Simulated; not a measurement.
# RuMo2B2, PBE: a self-consistent calculation at fixed positions

Program: an electronic-structure code (development build), plane waves with its own PAW datasets. The cell is a known structure type with other elements put in, then strained and with its atoms displaced. It was generated, and needn't be a real material.

## Input

Lengths are in Å, energies in eV and positions fractional. Keys for the starting density, mixing and convergence are left out.

```yaml
crystal:
  lattice:
    - [-0.007063, 0.010564, 3.198545]
    - [3.440365, -2.329272, 1.583863]
    - [3.383592, 2.230079, -1.599567]
  atoms:
    - { symbol: Ru, position: [0.010937, 0.995149, 0.017899] }
    - { symbol: Mo, position: [0.516852, 0.705896, 0.709116] }
    - { symbol: Mo, position: [0.513943, 0.299715, 0.300316] }
    - { symbol: B, position: [0.766172, 0.712436, 0.289599] }
    - { symbol: B, position: [0.22643, 0.288516, 0.723905] }
kpoints:
  mp_grid: { grid: [7, 5, 5], shift: [0.0, 0.0, 0.0] }
magnetization:
  spin_polarized: false
scf:
  occupations: { method: fermi_dirac }
  lower_state_search: "off"
hamiltonian:
  pseudopotentials: { kind: paw }
  xc: pbe
basis:
  ecutwfc: 420
```

## Result

- Free energy: -16102.9912 eV per cell, -3220.5982 eV per atom (its zero depends on the PAW datasets)
- Energy extrapolated to zero smearing: -16102.9552 eV per cell
- Valence electrons: 50
- k-points at the start of the run: 88
- Spin: not polarised

Electrons near each atom are the smooth valence density's integral over a sphere (radii in Å: Ru 1.40, Mo 1.40, B 1.15). The spheres may overlap, only waves up to 11 Å⁻¹ are summed, and the values aren't ionic charges.

| Atom | Electrons |
|---|---|
| Ru 1 | 16.39 |
| Mo 2 | 13.24 |
| Mo 3 | 13.25 |
| B 4 | 3.55 |
| B 5 | 3.43 |

Long-wave Fourier components of the smooth valence density, as its integral over the cell times exp(-iG·r), in electrons:

| h k l | d, Å | Re | Im |
|---|---|---|---|
| 0 1 0 | 3.847 | 5.18 | 0.47 |
| 0 0 1 | 3.747 | 5.33 | -1.11 |
| 0 1 1 | 3.411 | -0.54 | -0.34 |
| 1 0 -1 | 2.901 | 11.1 | -0.08 |
| 1 1 0 | 2.891 | 10.9 | -0.91 |
| 1 0 0 | 2.628 | -4.48 | 0.72 |
| 1 1 -1 | 2.612 | -3.99 | 1.81 |
| 0 1 -1 | 2.284 | 16.4 | 1.09 |
| 1 -1 -1 | 2.102 | 14.2 | -0.29 |
| 1 2 0 | 2.087 | 14.3 | -1.07 |
| 1 1 1 | 2.062 | 13.6 | -2.00 |
| 1 0 -2 | 2.061 | 13.9 | 0.69 |
| 0 2 1 | 2.059 | 12.7 | -0.74 |
| 0 1 2 | 2.013 | 12.2 | -1.63 |

This state isn't known to be the ground state.
